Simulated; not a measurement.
# Ag2Hg2As2S6, r2SCAN +U: a self-consistent calculation at fixed positions

Program: an electronic-structure code (development build), plane waves with its own PAW datasets. The cell matches entry 9000870 of the Crystallography Open Database, at 0.981 times its volume per atom.

## Input

Lengths are in Å, energies in eV and positions fractional. Keys for the starting density, mixing and convergence are left out.

```yaml
crystal:
  lattice:
    - [-7.683563, 0.0, 0.0]
    - [-1.403284, -5.607153, 2.987537]
    - [-1.403284, 5.607153, 2.987537]
  atoms:
    - { symbol: Ag, position: [0.75, 0.9779, 0.0221] }
    - { symbol: Ag, position: [0.25, 0.0221, 0.9779] }
    - { symbol: Hg, position: [0.2109, 0.7083, 0.3415] }
    - { symbol: Hg, position: [0.7109, 0.3415, 0.7083] }
    - { symbol: As, position: [0.7126, 0.6672, 0.3718] }
    - { symbol: As, position: [0.2126, 0.3718, 0.6672] }
    - { symbol: S, position: [0.5786, 0.4229, 0.4407] }
    - { symbol: S, position: [0.0786, 0.4407, 0.4229] }
    - { symbol: S, position: [0.0172, 0.1856, 0.7538] }
    - { symbol: S, position: [0.5172, 0.7538, 0.1856] }
    - { symbol: S, position: [0.5631, 0.0225, 0.7669] }
    - { symbol: S, position: [0.0631, 0.7669, 0.0225] }
kpoints:
  mp_grid: { grid: [3, 4, 4], shift: [0.0, 0.0, 0.0] }
magnetization:
  spin_polarized: false
scf:
  occupations: { method: cold, width: 0.1464 }
  lower_state_search: "off"
hamiltonian:
  pseudopotentials: { kind: paw }
  xc: r2scan
  hubbard:
    projectors: all-electron-ortho-atomic
    sites: [{ species: Ag, l: d, u_eff: 1.56 }]
basis:
  ecutwfc: 500
```

## Result

- Free energy: -58029.5943 eV per cell, -4835.7995 eV per atom (its zero depends on the PAW datasets)
- Energy extrapolated to zero smearing: -58029.5943 eV per cell
- Valence electrons: 144
- k-points at the start of the run: 17
- Spin: not polarised

Electrons near each atom are the smooth valence density's integral over a sphere (radii in Å: Ag 1.40, Hg 1.40, As 1.40, S 1.32). The spheres may overlap, only waves up to 11 Å⁻¹ are summed, and the values aren't ionic charges.

| Atom | Electrons |
|---|---|
| Ag 1 | 18.05 |
| Ag 2 | 18.05 |
| Hg 3 | 18.62 |
| Hg 4 | 18.62 |
| As 5 | 14.19 |
| As 6 | 14.19 |
| S 7 | 5.44 |
| S 8 | 5.44 |
| S 9 | 5.38 |
| S 10 | 5.38 |
| S 11 | 5.42 |
| S 12 | 5.42 |

Eigenvalues of the Hubbard occupation matrices (for one spin):

- Ag 1 4d: 0.98 0.99 0.99 0.99 1.00
- Ag 2 4d: 0.98 0.99 0.99 0.99 1.00

Long-wave Fourier components of the smooth valence density, as its integral over the cell times exp(-iG·r), in electrons:

| h k l | d, Å | Re | Im |
|---|---|---|---|
| 0 1 -1 | 5.607 | 2.30 | 0.00 |
| 0 0 1 | 5.273 | 2.41 | 4.49 |
| 0 1 0 | 5.273 | 2.41 | 4.49 |
| 1 0 1 | 5.258 | -4.78 | 1.59 |
| 1 1 0 | 5.258 | 4.78 | -1.59 |
| 1 1 -1 | 4.365 | -6.32 | 2.99 |
| 1 -1 1 | 4.365 | 6.32 | -2.99 |
| 1 0 -1 | 3.601 | 6.05 | 0.42 |
| 1 -1 0 | 3.601 | -6.05 | -0.42 |
| 2 0 1 | 3.587 | -4.33 | 11.1 |
| 2 1 0 | 3.587 | -4.33 | 11.1 |
| 2 0 0 | 3.477 | -57.2 | -34.2 |
| 0 1 -2 | 3.169 | 55.9 | 11.8 |
| 0 2 -1 | 3.169 | 55.9 | -11.8 |

This state isn't known to be the ground state.
